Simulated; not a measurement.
# F6Co2Sr4Cl2, r2SCAN: a self-consistent calculation at fixed positions

Program: an electronic-structure code (development build), plane waves with its own PAW datasets. The cell is a known structure type with other elements put in, then strained and with its atoms displaced. It was generated, and needn't be a real material.

## Input

Lengths are in Å, energies in eV and positions fractional. Keys for the starting density, mixing and convergence are left out.

```yaml
crystal:
  lattice:
    - [3.904392, -0.013593, -0.018945]
    - [-0.013593, 3.953997, -0.023475]
    - [-0.06946, -0.086071, 14.56779]
  atoms:
    - { symbol: F, position: [0.257704, 0.248423, 0.073204] }
    - { symbol: F, position: [0.751986, 0.747111, 0.923918] }
    - { symbol: Co, position: [0.229484, 0.266355, 0.20539] }
    - { symbol: Co, position: [0.745056, 0.731709, 0.78944] }
    - { symbol: Sr, position: [0.72805, 0.743329, 0.35016] }
    - { symbol: Sr, position: [0.247896, 0.263688, 0.659664] }
    - { symbol: Sr, position: [0.744899, 0.737433, 0.098287] }
    - { symbol: Sr, position: [0.272079, 0.255485, 0.898252] }
    - { symbol: Cl, position: [0.252905, 0.244091, 0.419655] }
    - { symbol: Cl, position: [0.745872, 0.741497, 0.5712] }
    - { symbol: F, position: [0.218743, 0.74365, 0.232112] }
    - { symbol: F, position: [0.727503, 0.257145, 0.223916] }
    - { symbol: F, position: [0.75036, 0.26152, 0.777813] }
    - { symbol: F, position: [0.246967, 0.743163, 0.770229] }
kpoints:
  mp_grid: { grid: [5, 5, 2], shift: [0.0, 0.0, 0.0] }
magnetization:
  spin_polarized: false
scf:
  occupations: { method: cold, width: 0.0826 }
  lower_state_search: "off"
hamiltonian:
  pseudopotentials: { kind: paw }
  xc: r2scan
basis:
  ecutwfc: 500
```

## Result

- Free energy: -31521.9877 eV per cell, -2251.5705 eV per atom (its zero depends on the PAW datasets)
- Energy extrapolated to zero smearing: -31521.9916 eV per cell
- Valence electrons: 130
- k-points at the start of the run: 26
- Spin: not polarised

Electrons near each atom are the smooth valence density's integral over a sphere (radii in Å: F 0.96, Co 1.39, Sr 1.40, Cl 1.28). The spheres may overlap, only waves up to 11 Å⁻¹ are summed, and the values aren't ionic charges.

| Atom | Electrons |
|---|---|
| F 1 | 6.75 |
| F 2 | 6.75 |
| Co 3 | 17.26 |
| Co 4 | 17.36 |
| Sr 5 | 8.02 |
| Sr 6 | 8.03 |
| Sr 7 | 8.07 |
| Sr 8 | 8.07 |
| Cl 9 | 6.29 |
| Cl 10 | 6.27 |
| F 11 | 6.79 |
| F 12 | 6.79 |
| F 13 | 6.81 |
| F 14 | 6.80 |

Long-wave Fourier components of the smooth valence density, as its integral over the cell times exp(-iG·r), in electrons:

| h k l | d, Å | Re | Im |
|---|---|---|---|
| 0 0 1 | 14.566 | 17.7 | 0.38 |
| 0 0 2 | 7.283 | -39.1 | 0.45 |
| 0 0 3 | 4.856 | -22.1 | -2.33 |
| 0 1 0 | 3.954 | -5.94 | 0.09 |
| 1 0 0 | 3.904 | -0.35 | 0.20 |
| 0 1 -1 | 3.827 | 19.2 | -0.73 |
| 0 1 1 | 3.804 | -21.4 | -2.15 |
| 1 0 -1 | 3.780 | 20.4 | 1.73 |
| 1 0 1 | 3.762 | -20.3 | -2.07 |
| 0 0 4 | 3.642 | 9.61 | 0.58 |
| 0 1 -2 | 3.492 | 19.6 | -0.28 |
| 0 1 2 | 3.458 | -12.2 | 0.82 |
| 1 0 -2 | 3.455 | 13.9 | 2.94 |
| 1 0 2 | 3.427 | -17.6 | -1.30 |

This state isn't known to be the ground state.
